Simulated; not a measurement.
# GdC2Ru3, BLYP +U with spin-orbit coupling: a self-consistent calculation at fixed positions

Program: an electronic-structure code (development build), plane waves with its own PAW datasets. The cell is a known structure type with other elements put in, at an estimated volume. It was generated, and needn't be a real material.

## Input

Lengths are in Å, energies in eV and positions fractional. Keys for the starting density, mixing and convergence are left out.

```yaml
crystal:
  lattice:
    - [5.443191, 0.0, 0.0]
    - [-2.721596, 4.713944, 0.0]
    - [0.0, 0.0, 2.996579]
  atoms:
    - { symbol: Gd, position: [0.0, 0.0, 0.0], spin: 7, spin_axis: [1.0, 0.0, 0.0] }
    - { symbol: C, position: [0.3333, 0.6667, 0.0] }
    - { symbol: C, position: [0.6666, 0.3333, 0.0] }
    - { symbol: Ru, position: [0.5, 0.0, 0.5], spin: 2, spin_axis: [1.0, 0.0, 0.0] }
    - { symbol: Ru, position: [0.5, 0.5, 0.5], spin: 2, spin_axis: [1.0, 0.0, 0.0] }
    - { symbol: Ru, position: [0.0, 0.5, 0.5], spin: 2, spin_axis: [1.0, 0.0, 0.0] }
kpoints:
  mp_grid: { grid: [4, 4, 6], shift: [0.0, 0.0, 0.5] }
magnetization:
  noncollinear: true
  spin_orbit: true
scf:
  occupations: { method: fermi_dirac, width: 0.0133 }
hamiltonian:
  pseudopotentials: { kind: paw_fr }
  xc: blyp
  hubbard:
    projectors: all-electron-ortho-atomic
    sites:
      - { species: Gd, l: f, u_eff: 3.02 }
      - { species: Ru, l: d, u_eff: 1.66 }
basis:
  ecutwfc: 420
```

## Result

- Free energy: -27544.0531 eV per cell, -4590.6755 eV per atom (its zero depends on the PAW datasets)
- Energy extrapolated to zero smearing: -27544.0530 eV per cell
- Valence electrons: 74
- k-points at the start of the run: 30
- Spin: spinor wavefunctions
- Total spin moment of the cell: about (7.0, 0.0, 0.0) μB

Electrons near each atom are the smooth valence density's integral over a sphere (radii in Å: Gd 1.40, C 1.06, Ru 1.40). The spheres may overlap, only waves up to 11 Å⁻¹ are summed, and the values aren't ionic charges. The spin moments are the program's own, under a smooth weight round each atom that overlaps its neighbours', so an atom can show some of a neighbour's spin and they needn't add up to the total.

| Atom | Electrons | Spin moment (x, y, z), μB |
|---|---|---|
| Gd 1 | 15.86 | 6.66, 0.00, 0.00 |
| C 2 | 3.89 | -0.01, 0.00, 0.00 |
| C 3 | 3.89 | -0.01, 0.00, 0.00 |
| Ru 4 | 15.58 | -0.02, 0.00, 0.00 |
| Ru 5 | 15.58 | -0.02, 0.00, 0.00 |
| Ru 6 | 15.58 | -0.02, 0.00, 0.00 |

Eigenvalues of the Hubbard occupation matrices (spin and orbital together):

- Gd 1 4f: 0.00 0.01 0.01 0.01 0.02 0.02 0.02 1.00 1.00 1.00 1.00 1.00 1.00 1.00
- Ru 4 4d: 0.58 0.59 0.61 0.61 0.70 0.70 0.80 0.81 0.90 0.91
- Ru 5 4d: 0.58 0.59 0.61 0.61 0.70 0.70 0.80 0.81 0.90 0.91
- Ru 6 4d: 0.58 0.59 0.61 0.61 0.70 0.70 0.80 0.81 0.90 0.91

Long-wave Fourier components of the smooth valence density, as its integral over the cell times exp(-iG·r), in electrons:

| h k l | d, Å | Re | Im |
|---|---|---|---|
| 0 1 0 | 4.714 | -2.11 | 0.00 |
| 1 -1 0 | 4.714 | -2.11 | 0.00 |
| 1 0 0 | 4.714 | -2.11 | 0.00 |
| 0 0 1 | 2.997 | -14.1 | 0.00 |
| 1 -2 0 | 2.722 | 4.60 | 0.00 |
| 1 1 0 | 2.722 | 4.60 | 0.00 |
| 2 -1 0 | 2.722 | 4.60 | 0.00 |
| 0 1 1 | 2.529 | 15.0 | 0.00 |
| 0 1 -1 | 2.529 | 15.0 | 0.00 |
| 1 0 1 | 2.529 | 15.0 | 0.00 |
| 1 0 -1 | 2.529 | 15.0 | 0.00 |
| 1 -1 1 | 2.529 | 15.0 | 0.00 |
| 1 -1 -1 | 2.529 | 15.0 | 0.00 |
| 0 2 0 | 2.357 | 28.5 | 0.00 |

This state isn't known to be the ground state.
